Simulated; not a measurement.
# GeO4H8, r2SCAN: a self-consistent calculation at fixed positions

Program: an electronic-structure code (development build), plane waves with its own PAW datasets. The system is an isolated atom, molecule or cluster in a periodic box.

## Input

Lengths are in Å, energies in eV and positions fractional. Keys for the starting density, mixing and convergence are left out.

```yaml
crystal:
  lattice:
    - [14.737987, 0.0, 0.0]
    - [0.0, 14.737987, 0.0]
    - [0.0, 0.0, 14.737987]
  atoms:
    - { symbol: Ge, position: [0.5, 0.5, 0.5] }
    - { symbol: O, position: [0.624901831, 0.5, 0.5] }
    - { symbol: H, position: [0.664391621, 0.5, 0.552653054] }
    - { symbol: H, position: [0.664391621, 0.5, 0.447346946] }
    - { symbol: O, position: [0.5, 0.624901831, 0.5] }
    - { symbol: H, position: [0.5, 0.664391621, 0.552653054] }
    - { symbol: H, position: [0.5, 0.664391621, 0.447346946] }
    - { symbol: O, position: [0.375098169, 0.5, 0.5] }
    - { symbol: H, position: [0.335608379, 0.5, 0.552653054] }
    - { symbol: H, position: [0.335608379, 0.5, 0.447346946] }
    - { symbol: O, position: [0.5, 0.375098169, 0.5] }
    - { symbol: H, position: [0.5, 0.335608379, 0.552653054] }
    - { symbol: H, position: [0.5, 0.335608379, 0.447346946] }
kpoints:
  mp_grid: { grid: [1, 1, 1], shift: [0.0, 0.0, 0.0] }
magnetization:
  spin_polarized: false
scf:
  occupations: { method: fermi_dirac }
  lower_state_search: "off"
hamiltonian:
  pseudopotentials: { kind: paw }
  xc: r2scan
basis:
  ecutwfc: 500
```

## Result

- Free energy: -6696.1569 eV per cell, -515.0890 eV per atom (its zero depends on the PAW datasets)
- Energy extrapolated to zero smearing: -6696.1296 eV per cell
- Valence electrons: 46
- k-points at the start of the run: 1
- Spin: not polarised

Electrons near each atom are the smooth valence density's integral over a sphere (radii in Å: Ge 1.40, O 0.95, H 0.66). The spheres may overlap, only waves up to 11 Å⁻¹ are summed, and the values aren't ionic charges.

| Atom | Electrons |
|---|---|
| Ge 1 | 14.37 |
| O 2 | 6.08 |
| H 3 | 1.03 |
| H 4 | 1.03 |
| O 5 | 6.08 |
| H 6 | 1.03 |
| H 7 | 1.03 |
| O 8 | 6.08 |
| H 9 | 1.03 |
| H 10 | 1.03 |
| O 11 | 6.08 |
| H 12 | 1.03 |
| H 13 | 1.03 |

Long-wave Fourier components of the smooth valence density, as its integral over the cell times exp(-iG·r), in electrons:

| h k l | d, Å | Re | Im |
|---|---|---|---|
| 0 0 1 | 14.738 | -44.6 | 0.00 |
| 0 1 0 | 14.738 | -40.0 | 0.00 |
| 1 0 0 | 14.738 | -40.0 | 0.00 |
| 0 1 1 | 10.421 | 38.8 | 0.00 |
| 0 1 -1 | 10.421 | 38.8 | 0.00 |
| 1 0 1 | 10.421 | 38.8 | 0.00 |
| 1 0 -1 | 10.421 | 38.8 | 0.00 |
| 1 1 0 | 10.421 | 34.3 | 0.00 |
| 1 -1 0 | 10.421 | 34.3 | 0.00 |
| 1 1 1 | 8.509 | -33.3 | 0.00 |
| 1 1 -1 | 8.509 | -33.3 | 0.00 |
| 1 -1 1 | 8.509 | -33.3 | 0.00 |
| 1 -1 -1 | 8.509 | -33.3 | 0.00 |
| 0 0 2 | 7.369 | 41.0 | 0.00 |

This state isn't known to be the ground state.
